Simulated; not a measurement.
# TiRu, a composed functional: a self-consistent calculation at fixed positions

Program: an electronic-structure code (development build), plane waves with its own PAW datasets. The cell is a known structure type with other elements put in, at an estimated volume. It was generated, and needn't be a real material.

## Input

Lengths are in Å, energies in eV and positions fractional. Keys for the starting density, mixing and convergence are left out.

```yaml
crystal:
  lattice:
    - [0.0, 2.34917788, 2.34917788]
    - [2.34917788, 0.0, 2.34917788]
    - [2.34917788, 2.34917788, 0.0]
  atoms:
    - { symbol: Ti, position: [0.0, 0.0, 0.0], spin: 1.0 }
    - { symbol: Ru, position: [0.5, 0.5, 0.5], spin: 2.0 }
kpoints:
  mp_grid: { grid: [4, 4, 4], shift: [0, 0, 0] }
magnetization:
  spin_polarized: true
scf:
  occupations: { method: gaussian, width: 0.0239 }
hamiltonian:
  pseudopotentials: { kind: paw }
  xc:
    exchange: hjs_pbesol
    correlation: pbesol
    exx: { coeff: 0.242, omega: 0.2 }
basis:
  ecutwfc: 420
```

## Result

The hybrid ran on the mesh above. Its free energy and density were then corrected to a 7×7×7 mesh, by adding the change that a PBEsol run showed between the two meshes.

- Free energy: -8314.3837 eV per cell, -4157.1918 eV per atom (its zero depends on the PAW datasets)
- Valence electrons: 28
- k-points at the start of the run: 8
- Spin: collinear, with every site's spin moment under 0.01 μB

Electrons near each atom are the smooth valence density's integral over a sphere (radii in Å: Ti 1.40, Ru 1.40). The spheres may overlap, only waves up to 11 Å⁻¹ are summed, and the values aren't ionic charges.

| Atom | Electrons |
|---|---|
| Ti 1 | 12.00 |
| Ru 2 | 16.00 |

Long-wave Fourier components of the smooth valence density, as its integral over the cell times exp(-iG·r), in electrons:

| h k l | d, Å | Re | Im |
|---|---|---|---|
| 0 0 1 | 2.713 | -2.14 | 0.00 |
| 0 1 0 | 2.713 | -2.14 | 0.00 |
| 1 0 0 | 2.713 | -2.14 | 0.00 |
| 1 1 1 | 2.713 | -2.14 | 0.00 |
| 0 1 1 | 2.349 | 13.2 | 0.00 |
| 1 0 1 | 2.349 | 13.2 | 0.00 |
| 1 1 0 | 2.349 | 13.2 | 0.00 |
| 1 2 1 | 1.661 | 7.62 | 0.00 |
| 2 1 1 | 1.661 | 7.62 | 0.00 |
| 0 1 -1 | 1.661 | 7.62 | 0.00 |
| 1 0 -1 | 1.661 | 7.62 | 0.00 |
| 1 1 2 | 1.661 | 7.62 | 0.00 |
| 1 -1 0 | 1.661 | 7.62 | 0.00 |
| 1 1 -1 | 1.417 | 0.04 | 0.00 |

This state isn't known to be the ground state.
